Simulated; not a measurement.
# Sc3CoC4, PBE with spin-orbit coupling: a self-consistent calculation at fixed positions

Program: an electronic-structure code (development build), plane waves with its own PAW datasets. The cell is strained, with displaced atoms. It was generated, and needn't be a real material.

## Input

Lengths are in Å, energies in eV and positions fractional. Keys for the starting density, mixing and convergence are left out.

```yaml
crystal:
  lattice:
    - [0.023877, 4.402096, 0.015368]
    - [3.36714, 0.018472, -0.003527]
    - [1.701759, 2.189214, -5.98056]
  atoms:
    - { symbol: Sc, position: [0.012898, 0.501209, 0.020948] }
    - { symbol: Sc, position: [0.688439, 0.686891, 0.628229] }
    - { symbol: Sc, position: [0.345662, 0.303382, 0.36893] }
    - { symbol: Co, position: [0.500051, 0.991728, 0.002201], spin: 3, spin_axis: [0.25815, 0.3321, -0.90723] }
    - { symbol: C, position: [0.010428, 0.920591, 0.256249] }
    - { symbol: C, position: [0.724145, 0.873784, 0.238086] }
    - { symbol: C, position: [0.935884, 0.153837, 0.753488] }
    - { symbol: C, position: [0.301679, 0.157405, 0.739096] }
kpoints:
  mp_grid: { grid: [4, 6, 3], shift: [0.0, 0.0, 0.0] }
magnetization:
  noncollinear: true
  spin_orbit: true
scf:
  occupations: { method: fermi_dirac, width: 0.0206 }
hamiltonian:
  pseudopotentials: { kind: paw_fr }
  xc: pbe
basis:
  ecutwfc: 420
```

## Result

- Free energy: -12540.3140 eV per cell, -1567.5392 eV per atom (its zero depends on the PAW datasets)
- Energy extrapolated to zero smearing: -12540.3121 eV per cell
- Valence electrons: 66
- k-points at the start of the run: 72
- Spin: spinor wavefunctions, with every site's spin moment under 0.01 μB

Electrons near each atom are the smooth valence density's integral over a sphere (radii in Å: Sc 1.40, Co 1.39, C 1.06). The spheres may overlap, only waves up to 11 Å⁻¹ are summed, and the values aren't ionic charges.

| Atom | Electrons |
|---|---|
| Sc 1 | 10.10 |
| Sc 2 | 9.95 |
| Sc 3 | 9.86 |
| Co 4 | 17.18 |
| C 5 | 4.36 |
| C 6 | 4.43 |
| C 7 | 3.92 |
| C 8 | 3.92 |

Long-wave Fourier components of the smooth valence density, as its integral over the cell times exp(-iG·r), in electrons:

| h k l | d, Å | Re | Im |
|---|---|---|---|
| 0 0 1 | 5.986 | 12.1 | -1.53 |
| 1 0 0 | 4.141 | -9.67 | 1.28 |
| 1 0 1 | 4.122 | -7.22 | -1.27 |
| 0 1 1 | 3.243 | 7.70 | 0.15 |
| 0 1 0 | 3.239 | 8.29 | -0.58 |
| 0 0 2 | 2.993 | 8.63 | -2.49 |
| 1 0 -1 | 2.967 | 2.44 | -0.31 |
| 1 0 2 | 2.946 | 1.48 | -3.21 |
| 1 1 1 | 2.688 | -2.31 | -0.32 |
| 1 -1 0 | 2.660 | -1.54 | 0.47 |
| 0 1 2 | 2.576 | 11.2 | 3.01 |
| 0 1 -1 | 2.571 | 10.5 | 1.47 |
| 1 1 0 | 2.455 | -23.3 | 0.81 |
| 1 1 2 | 2.450 | -23.5 | 2.23 |

This state isn't known to be the ground state.
